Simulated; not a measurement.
# Pr2Se2, PBE: a self-consistent calculation at fixed positions

Program: an electronic-structure code (development build), plane waves with its own PAW datasets. The cell is strained, with displaced atoms. It was generated, and needn't be a real material.

## Input

Lengths are in Å, energies in eV and positions fractional. Keys for the starting density, mixing and convergence are left out.

```yaml
crystal:
  lattice:
    - [-2.982078, 0.015509, 3.002386]
    - [2.964049, 0.002899, 2.984357]
    - [-0.012609, 6.000632, 0.018408]
  atoms:
    - { symbol: Pr, position: [0.018644, 0.986037, 0.995757] }
    - { symbol: Pr, position: [0.508764, 0.514811, 0.521361] }
    - { symbol: Se, position: [0.974724, 0.998636, 0.482578] }
    - { symbol: Se, position: [0.493639, 0.499659, 0.005637] }
kpoints:
  mp_grid: { grid: [4, 4, 3], shift: [0.0, 0.0, 0.0] }
magnetization:
  spin_polarized: false
scf:
  occupations: { method: fermi_dirac }
  lower_state_search: "off"
hamiltonian:
  pseudopotentials: { kind: paw }
  xc: pbe
basis:
  ecutwfc: 420
```

## Result

- Free energy: -24813.7318 eV per cell, -6203.4330 eV per atom (its zero depends on the PAW datasets)
- Energy extrapolated to zero smearing: -24813.2889 eV per cell
- Valence electrons: 58
- k-points at the start of the run: 26
- Spin: not polarised

Electrons near each atom are the smooth valence density's integral over a sphere (radii in Å: Pr 1.40, Se 1.40). The spheres may overlap, only waves up to 11 Å⁻¹ are summed, and the values aren't ionic charges.

| Atom | Electrons |
|---|---|
| Pr 1 | 10.45 |
| Pr 2 | 10.45 |
| Se 3 | 15.20 |
| Se 4 | 15.21 |

Long-wave Fourier components of the smooth valence density, as the integral over the cell of the density times exp(-iG·r), in electrons:

| h k l | d, Å | Re | Im |
|---|---|---|---|
| 0 0 1 | 6.000 | 0.17 | -0.43 |
| 1 0 0 | 4.231 | -0.20 | 1.04 |
| 0 1 0 | 4.206 | 0.00 | 1.57 |
| 1 0 1 | 3.470 | -10.0 | -5.13 |
| 0 1 1 | 3.446 | -10.5 | -1.76 |
| 1 0 -1 | 3.446 | -10.4 | -1.92 |
| 0 1 -1 | 3.442 | -10.3 | 1.44 |
| 0 0 2 | 3.000 | 32.5 | 0.41 |
| 1 1 0 | 2.993 | 32.7 | 1.28 |
| 1 -1 0 | 2.973 | 32.5 | 1.11 |
| 1 1 1 | 2.685 | 0.57 | -1.38 |
| 1 -1 1 | 2.668 | 0.28 | -2.93 |
| 1 -1 -1 | 2.659 | -0.08 | -1.54 |
| 1 0 2 | 2.456 | -0.46 | 4.78 |

This state isn't known to be the ground state. Spin polarisation was switched off, and a magnetic state may lie much lower.
